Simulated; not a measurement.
# Te4Cu2Al2Ni, HSE06: a self-consistent calculation at fixed positions

Program: an electronic-structure code (development build), plane waves with its own PAW datasets. The cell is a crystal's, with a point defect. It was generated, and needn't be a real material.

## Input

Lengths are in Å, energies in eV and positions fractional. Keys for the starting density, mixing and convergence are left out.

```yaml
crystal:
  lattice:
    - [-0.106484, 6.261071, 0.02065]
    - [6.321891, -0.106484, 0.032631]
    - [3.075476, 3.056899, -6.07086]
  atoms:
    - { symbol: Te, position: [0.413282, 0.39261, 0.728764] }
    - { symbol: Te, position: [0.60673, 0.112588, 0.262344] }
    - { symbol: Te, position: [0.823126, 0.836647, 0.785736] }
    - { symbol: Te, position: [0.124181, 0.582503, 0.2565] }
    - { symbol: Cu, position: [0.943014, 0.958189, 0.019152] }
    - { symbol: Cu, position: [0.747053, 0.257945, 0.473797] }
    - { symbol: Al, position: [0.534057, 0.489901, 0.938163] }
    - { symbol: Al, position: [0.267457, 0.727954, 0.494104] }
    - { symbol: Ni, position: [0.610509, 0.615886, 0.314465] }
kpoints:
  mp_grid: { grid: [2, 2, 2], shift: [0, 0, 0] }
magnetization:
  spin_polarized: false
scf:
  occupations: { method: fermi_dirac }
hamiltonian:
  pseudopotentials: { kind: paw }
  xc: hse06
basis:
  ecutwfc: 420
```

## Result

The hybrid ran on the mesh above. Its free energy and density were then corrected to a 3×3×3 mesh, by adding the change that a PBE run showed between the two meshes.

- Free energy: -48099.4022 eV per cell, -5344.3780 eV per atom (its zero depends on the PAW datasets)
- Valence electrons: 126
- k-points at the start of the run: 8
- Spin: not polarised

Electrons near each atom are the smooth valence density's integral over a sphere (radii in Å: Te 1.40, Cu 1.40, Al 1.40, Ni 1.38). The spheres may overlap, only waves up to 11 Å⁻¹ are summed, and the values aren't ionic charges.

| Atom | Electrons |
|---|---|
| Te 1 | 14.42 |
| Te 2 | 14.21 |
| Te 3 | 14.27 |
| Te 4 | 14.14 |
| Cu 5 | 18.37 |
| Cu 6 | 18.58 |
| Al 7 | 2.41 |
| Al 8 | 2.05 |
| Ni 9 | 17.63 |

Long-wave Fourier components of the smooth valence density, as its integral over the cell times exp(-iG·r), in electrons:

| h k l | d, Å | Re | Im |
|---|---|---|---|
| 0 0 1 | 6.097 | -7.06 | -20.2 |
| 0 1 0 | 5.635 | -3.43 | 0.87 |
| 0 1 1 | 5.586 | 26.7 | 26.3 |
| 1 0 0 | 5.583 | -5.15 | 36.7 |
| 1 0 1 | 5.552 | 30.5 | -5.39 |
| 1 -1 0 | 4.524 | 16.1 | 3.20 |
| 1 1 1 | 4.373 | -16.5 | 12.7 |
| 1 -1 1 | 3.638 | 32.5 | 32.3 |
| 1 -1 -1 | 3.628 | 25.4 | -27.9 |
| 1 1 0 | 3.574 | 25.1 | 34.0 |
| 1 1 2 | 3.533 | 42.6 | -20.0 |
| 0 1 -1 | 3.435 | 18.3 | 11.5 |
| 1 0 -1 | 3.420 | 14.1 | -14.7 |
| 0 1 2 | 3.402 | 18.6 | -24.2 |

This state isn't known to be the ground state.
